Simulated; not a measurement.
# Br8Be2, r2SCAN: a self-consistent calculation at fixed positions

Program: an electronic-structure code (development build), plane waves with its own PAW datasets. The cell is a known structure type with other elements put in, then strained and with its atoms displaced. It was generated, and needn't be a real material.

## Input

Lengths are in Å, energies in eV and positions fractional. Keys for the starting density, mixing and convergence are left out.

```yaml
crystal:
  lattice:
    - [-4.182953, 4.199652, 3.773384]
    - [4.121748, -4.226597, 3.735021]
    - [4.283526, 4.32717, -3.803556]
  atoms:
    - { symbol: Br, position: [0.342823, 0.777751, 0.591354] }
    - { symbol: Br, position: [0.780998, 0.701436, 0.41143] }
    - { symbol: Br, position: [0.739403, 0.774672, 0.924111] }
    - { symbol: Br, position: [0.808202, 0.338349, 0.049915] }
    - { symbol: Br, position: [0.659368, 0.209755, 0.446697] }
    - { symbol: Br, position: [0.245297, 0.652814, 0.960658] }
    - { symbol: Br, position: [0.261212, 0.193144, 0.073426] }
    - { symbol: Br, position: [0.212281, 0.280214, 0.560718] }
    - { symbol: Be, position: [0.105593, 0.822717, 0.223204] }
    - { symbol: Be, position: [0.863045, 0.091636, 0.736544] }
kpoints:
  mp_grid: { grid: [3, 3, 3], shift: [0.0, 0.0, 0.0] }
magnetization:
  spin_polarized: false
scf:
  occupations: { method: tetrahedron }
  lower_state_search: "off"
hamiltonian:
  pseudopotentials: { kind: paw }
  xc: r2scan
basis:
  ecutwfc: 500
```

## Result

- Free energy: -22527.9070 eV per cell, -2252.7907 eV per atom (its zero depends on the PAW datasets)
- Valence electrons: 60
- k-points at the start of the run: 14
- Spin: not polarised

Electrons near each atom are the smooth valence density's integral over a sphere (radii in Å: Br 1.40, Be 1.31). The spheres may overlap, only waves up to 11 Å⁻¹ are summed, and the values aren't ionic charges.

| Atom | Electrons |
|---|---|
| Br 1 | 5.88 |
| Br 2 | 5.90 |
| Br 3 | 5.91 |
| Br 4 | 5.95 |
| Br 5 | 5.89 |
| Br 6 | 5.91 |
| Br 7 | 5.88 |
| Br 8 | 5.86 |
| Be 9 | 0.96 |
| Be 10 | 0.95 |

Long-wave Fourier components of the smooth valence density, as its integral over the cell times exp(-iG·r), in electrons:

| h k l | d, Å | Re | Im |
|---|---|---|---|
| 0 0 1 | 6.056 | 0.93 | 0.05 |
| 1 -1 0 | 5.915 | -0.23 | 1.04 |
| 0 1 -1 | 5.653 | 2.47 | 0.72 |
| 1 0 -1 | 5.644 | -0.53 | 0.61 |
| 1 0 0 | 5.615 | -0.58 | -0.03 |
| 0 1 0 | 5.554 | -2.14 | 0.41 |
| 1 -1 1 | 4.262 | -6.51 | -0.02 |
| 1 -1 -1 | 4.201 | 6.39 | 1.00 |
| 1 1 -1 | 3.754 | 0.39 | -2.55 |
| 0 1 -2 | 3.436 | 5.71 | -1.18 |
| 1 0 -2 | 3.418 | 10.7 | -0.17 |
| 1 0 1 | 3.399 | 6.62 | -1.40 |
| 0 1 1 | 3.370 | -5.71 | 1.12 |
| 2 -1 0 | 3.368 | 7.69 | -0.51 |

This state isn't known to be the ground state.
